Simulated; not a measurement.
# As4Be6, PBE: a self-consistent calculation at fixed positions

Program: an electronic-structure code (development build), plane waves with its own PAW datasets. The cell is a known structure type with other elements put in, then strained and with its atoms displaced. It was generated, and needn't be a real material.

## Input

Lengths are in Å, energies in eV and positions fractional. Keys for the starting density, mixing and convergence are left out.

```yaml
crystal:
  lattice:
    - [0.017934, 5.415196, 0.004]
    - [5.311078, 0.017934, 0.000394]
    - [2.66421, 2.713556, -4.049152]
  atoms:
    - { symbol: As, position: [0.020474, 0.997573, 0.008357] }
    - { symbol: As, position: [0.502727, 0.504035, 0.009405] }
    - { symbol: As, position: [0.752164, 0.266325, 0.480738] }
    - { symbol: As, position: [0.216364, 0.740127, 0.551307] }
    - { symbol: Be, position: [0.669106, 0.192284, 0.002286] }
    - { symbol: Be, position: [0.166269, 0.246719, 0.053374] }
    - { symbol: Be, position: [0.273102, 0.809285, 0.038988] }
    - { symbol: Be, position: [0.809666, 0.683327, 0.02043] }
    - { symbol: Be, position: [0.195033, 0.237598, 0.523738] }
    - { symbol: Be, position: [0.702367, 0.718138, 0.540267] }
kpoints:
  mp_grid: { grid: [4, 4, 5], shift: [0.5, 0.0, 0.5] }
magnetization:
  spin_polarized: false
scf:
  occupations: { method: gaussian, width: 0.2892 }
  lower_state_search: "off"
hamiltonian:
  pseudopotentials: { kind: paw }
  xc: pbe
basis:
  ecutwfc: 420
```

## Result

- Free energy: -19971.0056 eV per cell, -1997.1006 eV per atom (its zero depends on the PAW datasets)
- Energy extrapolated to zero smearing: -19970.9791 eV per cell
- Valence electrons: 72
- k-points at the start of the run: 40
- Spin: not polarised

Electrons near each atom are the smooth valence density's integral over a sphere (radii in Å: As 1.40, Be 1.31). The spheres may overlap, only waves up to 11 Å⁻¹ are summed, and the values aren't ionic charges.

| Atom | Electrons |
|---|---|
| As 1 | 15.44 |
| As 2 | 15.20 |
| As 3 | 14.24 |
| As 4 | 14.19 |
| Be 5 | 2.41 |
| Be 6 | 3.11 |
| Be 7 | 3.14 |
| Be 8 | 2.70 |
| Be 9 | 2.29 |
| Be 10 | 2.34 |

Long-wave Fourier components of the smooth valence density, as its integral over the cell times exp(-iG·r), in electrons:

| h k l | d, Å | Re | Im |
|---|---|---|---|
| 1 0 0 | 4.505 | 3.01 | -1.17 |
| 1 0 1 | 4.499 | 2.17 | -1.52 |
| 0 1 0 | 4.442 | -1.78 | 0.44 |
| 0 1 1 | 4.442 | -2.98 | 0.88 |
| 0 0 1 | 4.051 | 2.68 | 0.69 |
| 1 1 1 | 3.804 | 1.01 | -2.20 |
| 1 -1 0 | 3.779 | 1.52 | -4.57 |
| 1 1 0 | 2.775 | 37.0 | -0.72 |
| 1 1 2 | 2.772 | 36.1 | -5.89 |
| 1 -1 -1 | 2.765 | 36.3 | 3.10 |
| 1 -1 1 | 2.762 | 36.8 | -2.43 |
| 2 0 1 | 2.708 | 36.7 | -1.74 |
| 0 2 1 | 2.655 | 36.4 | -3.81 |
| 1 0 -1 | 2.418 | -5.23 | -2.09 |

This state isn't known to be the ground state.
